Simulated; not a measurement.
# Co2Sc3S8Na, r2SCAN: a self-consistent calculation at fixed positions

Program: an electronic-structure code (development build), plane waves with its own PAW datasets. The cell is a known structure type with other elements put in, at an estimated volume. It was generated, and needn't be a real material.

## Input

Lengths are in Å, energies in eV and positions fractional. Keys for the starting density, mixing and convergence are left out.

```yaml
crystal:
  lattice:
    - [3.77157704, 6.53256351, 0.0]
    - [-3.77157704, 6.53256351, 0.0]
    - [0.0, 0.0, 6.04168077]
  atoms:
    - { symbol: Co, position: [0.66667, 0.66666, 0.39747] }
    - { symbol: Co, position: [0.33333, 0.33334, 0.60253] }
    - { symbol: Sc, position: [0.5, 0.5, 0.0] }
    - { symbol: Sc, position: [0.0, 0.5, 0.0] }
    - { symbol: Sc, position: [0.5, 0.0, 0.0] }
    - { symbol: S, position: [0.66667, 0.66666, 0.76784] }
    - { symbol: S, position: [0.33333, 0.33334, 0.23216] }
    - { symbol: S, position: [0.3558, 0.8221, 0.23651] }
    - { symbol: S, position: [0.8221, 0.3558, 0.23651] }
    - { symbol: S, position: [0.8221, 0.8221, 0.23651] }
    - { symbol: S, position: [0.1779, 0.1779, 0.76349] }
    - { symbol: S, position: [0.1779, 0.6442, 0.76349] }
    - { symbol: S, position: [0.6442, 0.1779, 0.76349] }
    - { symbol: Na, position: [0.0, 0.0, 0.5] }
kpoints:
  mp_grid: { grid: [3, 3, 3], shift: [0.0, 0.0, 0.0] }
magnetization:
  spin_polarized: false
scf:
  occupations: { method: fermi_dirac }
  lower_state_search: "off"
hamiltonian:
  pseudopotentials: { kind: paw }
  xc: r2scan
basis:
  ecutwfc: 500
```

## Result

- Free energy: -25437.9196 eV per cell, -1816.9943 eV per atom (its zero depends on the PAW datasets)
- Energy extrapolated to zero smearing: -25437.7583 eV per cell
- Valence electrons: 124
- k-points at the start of the run: 7
- Spin: not polarised

Electrons near each atom are the smooth valence density's integral over a sphere (radii in Å: Co 1.39, Sc 1.40, S 1.32, Na 1.40). The spheres may overlap, only waves up to 11 Å⁻¹ are summed, and the values aren't ionic charges.

| Atom | Electrons |
|---|---|
| Co 1 | 16.77 |
| Co 2 | 16.77 |
| Sc 3 | 9.60 |
| Sc 4 | 9.60 |
| Sc 5 | 9.60 |
| S 6 | 5.46 |
| S 7 | 5.46 |
| S 8 | 5.38 |
| S 9 | 5.38 |
| S 10 | 5.38 |
| S 11 | 5.38 |
| S 12 | 5.38 |
| S 13 | 5.38 |
| Na 14 | 8.29 |

Long-wave Fourier components of the smooth valence density, as its integral over the cell times exp(-iG·r), in electrons:

| h k l | d, Å | Re | Im |
|---|---|---|---|
| 1 1 0 | 6.533 | -19.4 | 0.00 |
| 0 1 0 | 6.533 | -19.4 | 0.00 |
| 1 0 0 | 6.533 | -19.4 | 0.00 |
| 0 0 1 | 6.042 | -1.72 | 0.00 |
| 0 1 1 | 4.436 | 11.9 | 0.00 |
| 0 1 -1 | 4.436 | -20.7 | 0.00 |
| 1 0 1 | 4.436 | 11.9 | 0.00 |
| 1 0 -1 | 4.436 | -20.7 | 0.00 |
| 1 1 1 | 4.436 | -20.7 | 0.00 |
| 1 1 -1 | 4.436 | 11.9 | 0.00 |
| 1 2 0 | 3.772 | 27.7 | 0.00 |
| 2 1 0 | 3.772 | 27.7 | 0.00 |
| 1 -1 0 | 3.772 | 27.7 | 0.00 |
| 2 2 0 | 3.266 | 1.90 | 0.00 |

This state isn't known to be the ground state.
